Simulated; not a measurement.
# Se4Cl4Hg6, a composed functional: a self-consistent calculation at fixed positions

Program: an electronic-structure code (development build), plane waves with its own PAW datasets. The cell is a slab in vacuum. It was generated, and needn't be a real material.

## Input

Lengths are in Å, energies in eV and positions fractional. Keys for the starting density, mixing and convergence are left out.

```yaml
crystal:
  lattice:
    - [12.756984, 0.0, 0.0]
    - [0.024501, 7.738814, 0.0]
    - [0.0, 0.0, 14.475454]
  atoms:
    - { symbol: Se, position: [0.306687, 0.396482, 0.108767] }
    - { symbol: Se, position: [0.560217, 0.654796, 0.23424] }
    - { symbol: Se, position: [0.081166, 0.728945, 0.219994] }
    - { symbol: Se, position: [0.78198, 0.409481, 0.083028] }
    - { symbol: Cl, position: [0.81072, 0.903445, 0.106593] }
    - { symbol: Cl, position: [0.556493, 0.169779, 0.22265] }
    - { symbol: Cl, position: [0.307818, 0.868437, 0.077482] }
    - { symbol: Cl, position: [0.033185, 0.22023, 0.222194] }
    - { symbol: Hg, position: [0.47784, 0.24483, 0.044688] }
    - { symbol: Hg, position: [0.915473, 0.161203, 0.008303] }
    - { symbol: Hg, position: [0.783189, 0.237315, 0.235187] }
    - { symbol: Hg, position: [0.588939, 0.835637, 0.090619] }
    - { symbol: Hg, position: [0.17703, 0.19996, 0.073102] }
    - { symbol: Hg, position: [0.943149, 0.602914, 0.126732] }
kpoints:
  mp_grid: { grid: [2, 3, 1], shift: [0.0, 0.0, 0.0] }
magnetization:
  spin_polarized: false
scf:
  occupations: { method: fermi_dirac, width: 0.1359 }
  lower_state_search: "off"
hamiltonian:
  pseudopotentials: { kind: paw }
  xc: { exchange: r2scan, correlation: pbe }
basis:
  ecutwfc: 500
```

## Result

- Free energy: -109196.4707 eV per cell, -7799.7479 eV per atom (its zero depends on the PAW datasets)
- Energy extrapolated to zero smearing: -109196.0724 eV per cell
- Valence electrons: 212
- k-points at the start of the run: 4
- Spin: not polarised

Electrons near each atom are the smooth valence density's integral over a sphere (radii in Å: Se 1.40, Cl 1.28, Hg 1.40). The spheres may overlap, only waves up to 11 Å⁻¹ are summed, and the values aren't ionic charges.

| Atom | Electrons |
|---|---|
| Se 1 | 14.97 |
| Se 2 | 14.71 |
| Se 3 | 14.77 |
| Se 4 | 14.91 |
| Cl 5 | 6.18 |
| Cl 6 | 6.11 |
| Cl 7 | 6.09 |
| Cl 8 | 6.12 |
| Hg 9 | 18.40 |
| Hg 10 | 18.43 |
| Hg 11 | 18.34 |
| Hg 12 | 18.40 |
| Hg 13 | 18.50 |
| Hg 14 | 18.55 |

Long-wave Fourier components of the smooth valence density, as its integral over the cell times exp(-iG·r), in electrons:

| h k l | d, Å | Re | Im |
|---|---|---|---|
| 0 0 1 | 14.476 | 132 | -129 |
| 1 0 0 | 12.757 | 8.98 | 25.1 |
| 1 0 1 | 9.571 | 23.8 | 2.08 |
| 1 0 -1 | 9.571 | -14.6 | 12.1 |
| 0 1 0 | 7.739 | -8.83 | -36.1 |
| 0 0 2 | 7.238 | 8.96 | -116 |
| 0 1 1 | 6.825 | -4.89 | -18.7 |
| 0 1 -1 | 6.825 | 5.54 | -49.0 |
| 1 1 0 | 6.626 | -5.37 | -8.54 |
| 1 -1 0 | 6.607 | -3.64 | 7.09 |
| 2 0 0 | 6.378 | 14.9 | 3.95 |
| 1 0 2 | 6.295 | -0.47 | -15.2 |
| 1 0 -2 | 6.295 | -7.68 | -10.9 |
| 1 1 1 | 6.025 | -19.7 | -4.90 |

This state isn't known to be the ground state.
